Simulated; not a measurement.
# Hg7O4Cl4, PBE: a self-consistent calculation at fixed positions

Program: an electronic-structure code (development build), plane waves with its own PAW datasets. The cell is a crystal's, with a point defect. It was generated, and needn't be a real material.

## Input

Lengths are in Å, energies in eV and positions fractional. Keys for the starting density, mixing and convergence are left out.

```yaml
crystal:
  lattice:
    - [-0.227193, 5.921097, -0.025681]
    - [6.247664, -3.190531, -0.012087]
    - [2.649101, -0.058237, -8.968062]
  atoms:
    - { symbol: Hg, position: [0.982008, 0.505359, 0.4794] }
    - { symbol: Hg, position: [0.60745, 0.011052, 0.740022] }
    - { symbol: Hg, position: [0.403372, 0.987206, 0.260572] }
    - { symbol: Hg, position: [0.158692, 0.902104, 0.908753] }
    - { symbol: Hg, position: [0.272573, 0.164754, 0.599545] }
    - { symbol: Hg, position: [0.855071, 0.111429, 0.099967] }
    - { symbol: Hg, position: [0.768016, 0.914479, 0.392725] }
    - { symbol: O, position: [0.242285, 0.12198, 0.069401] }
    - { symbol: O, position: [0.099773, 0.843343, 0.426654] }
    - { symbol: O, position: [0.796981, 0.852523, 0.980345] }
    - { symbol: O, position: [0.893256, 0.152547, 0.537848] }
    - { symbol: Cl, position: [0.537514, 0.389392, 0.367396] }
    - { symbol: Cl, position: [0.149196, 0.66533, 0.121387] }
    - { symbol: Cl, position: [0.473899, 0.621585, 0.651382] }
    - { symbol: Cl, position: [0.897051, 0.374577, 0.866733] }
kpoints:
  mp_grid: { grid: [4, 3, 2], shift: [0.5, 0.0, 0.5] }
magnetization:
  spin_polarized: false
scf:
  occupations: { method: fermi_dirac, width: 0.0127 }
  lower_state_search: "off"
hamiltonian:
  pseudopotentials: { kind: paw }
  xc: pbe
basis:
  ecutwfc: 420
```

## Result

- Free energy: -103272.6131 eV per cell, -6884.8409 eV per atom (its zero depends on the PAW datasets)
- Energy extrapolated to zero smearing: -103272.6079 eV per cell
- Valence electrons: 192
- k-points at the start of the run: 12
- Spin: not polarised

Electrons near each atom are the smooth valence density's integral over a sphere (radii in Å: Hg 1.40, O 0.95, Cl 1.28). The spheres may overlap, only waves up to 11 Å⁻¹ are summed, and the values aren't ionic charges.

| Atom | Electrons |
|---|---|
| Hg 1 | 18.60 |
| Hg 2 | 18.49 |
| Hg 3 | 18.73 |
| Hg 4 | 18.78 |
| Hg 5 | 18.57 |
| Hg 6 | 18.64 |
| Hg 7 | 18.60 |
| O 8 | 5.43 |
| O 9 | 5.62 |
| O 10 | 5.43 |
| O 11 | 5.56 |
| Cl 12 | 6.26 |
| Cl 13 | 6.33 |
| Cl 14 | 6.15 |
| Cl 15 | 6.20 |

Long-wave Fourier components of the smooth valence density, as its integral over the cell times exp(-iG·r), in electrons:

| h k l | d, Å | Re | Im |
|---|---|---|---|
| 0 0 1 | 8.957 | -18.7 | -6.10 |
| 0 1 0 | 5.863 | 66.2 | -4.53 |
| 0 1 1 | 5.715 | 26.5 | 1.05 |
| 1 -1 0 | 5.443 | -19.1 | -0.16 |
| 1 0 0 | 5.124 | 15.8 | 1.28 |
| 1 -1 -1 | 4.933 | -5.55 | -4.49 |
| 1 0 1 | 4.728 | 13.6 | -9.21 |
| 0 0 2 | 4.479 | 17.5 | 3.20 |
| 1 -1 1 | 4.414 | -1.37 | 1.49 |
| 0 1 -1 | 4.365 | 12.4 | 10.1 |
| 1 0 -1 | 4.212 | -0.16 | 1.41 |
| 0 1 2 | 4.186 | -52.8 | -1.84 |
| 1 -1 -2 | 3.692 | 2.40 | 2.63 |
| 1 0 2 | 3.620 | 37.7 | 8.01 |

This state isn't known to be the ground state.
